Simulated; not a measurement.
# DyTe2, a composed functional: a self-consistent calculation at fixed positions

Program: an electronic-structure code (development build), plane waves with its own PAW datasets. The cell is a known structure type with other elements put in, at an estimated volume. It was generated, and needn't be a real material.

## Input

Lengths are in Å, energies in eV and positions fractional. Keys for the starting density, mixing and convergence are left out.

```yaml
crystal:
  lattice:
    - [3.968661, 0.0, 0.0]
    - [-1.98433, 3.436963, 0.0]
    - [0.0, 0.0, 6.827736]
  atoms:
    - { symbol: Dy, position: [0.0, 0.0, 0.0] }
    - { symbol: Te, position: [0.6667, 0.3333, 0.2628] }
    - { symbol: Te, position: [0.3333, 0.6667, 0.7372] }
kpoints:
  mp_grid: { grid: [5, 5, 3], shift: [0.0, 0.0, 0.0] }
magnetization:
  spin_polarized: false
scf:
  occupations: { method: fermi_dirac }
  lower_state_search: "off"
hamiltonian:
  pseudopotentials: { kind: paw }
  xc: { exchange: slater, correlation: lyp }
basis:
  ecutwfc: 420
```

## Result

- Free energy: -23832.3391 eV per cell, -7944.1130 eV per atom (its zero depends on the PAW datasets)
- Energy extrapolated to zero smearing: -23831.9822 eV per cell
- Valence electrons: 52
- k-points at the start of the run: 24
- Spin: not polarised

Electrons near each atom are the smooth valence density's integral over a sphere (radii in Å: Dy 1.40, Te 1.40). The spheres may overlap, only waves up to 11 Å⁻¹ are summed, and the values aren't ionic charges.

| Atom | Electrons |
|---|---|
| Dy 1 | 18.06 |
| Te 2 | 14.14 |
| Te 3 | 14.14 |

Long-wave Fourier components of the smooth valence density, as the integral over the cell of the density times exp(-iG·r), in electrons:

| h k l | d, Å | Re | Im |
|---|---|---|---|
| 0 0 1 | 6.828 | 15.6 | 0.00 |
| 0 1 0 | 3.437 | 3.34 | 0.00 |
| 1 0 0 | 3.437 | 3.34 | 0.00 |
| 1 -1 0 | 3.437 | 3.33 | 0.00 |
| 0 0 2 | 3.414 | -6.81 | 0.00 |
| 0 1 1 | 3.070 | -2.97 | 0.00 |
| 0 1 -1 | 3.070 | 30.1 | 0.00 |
| 1 0 1 | 3.070 | 30.1 | 0.00 |
| 1 0 -1 | 3.070 | -2.97 | 0.00 |
| 1 -1 1 | 3.070 | -2.96 | 0.00 |
| 1 -1 -1 | 3.070 | 30.1 | 0.00 |
| 0 1 2 | 2.422 | 20.1 | 0.00 |
| 0 1 -2 | 2.422 | 16.1 | 0.00 |
| 1 0 2 | 2.422 | 16.1 | 0.00 |

This state isn't known to be the ground state. Spin polarisation was switched off, and a magnetic state may lie much lower.
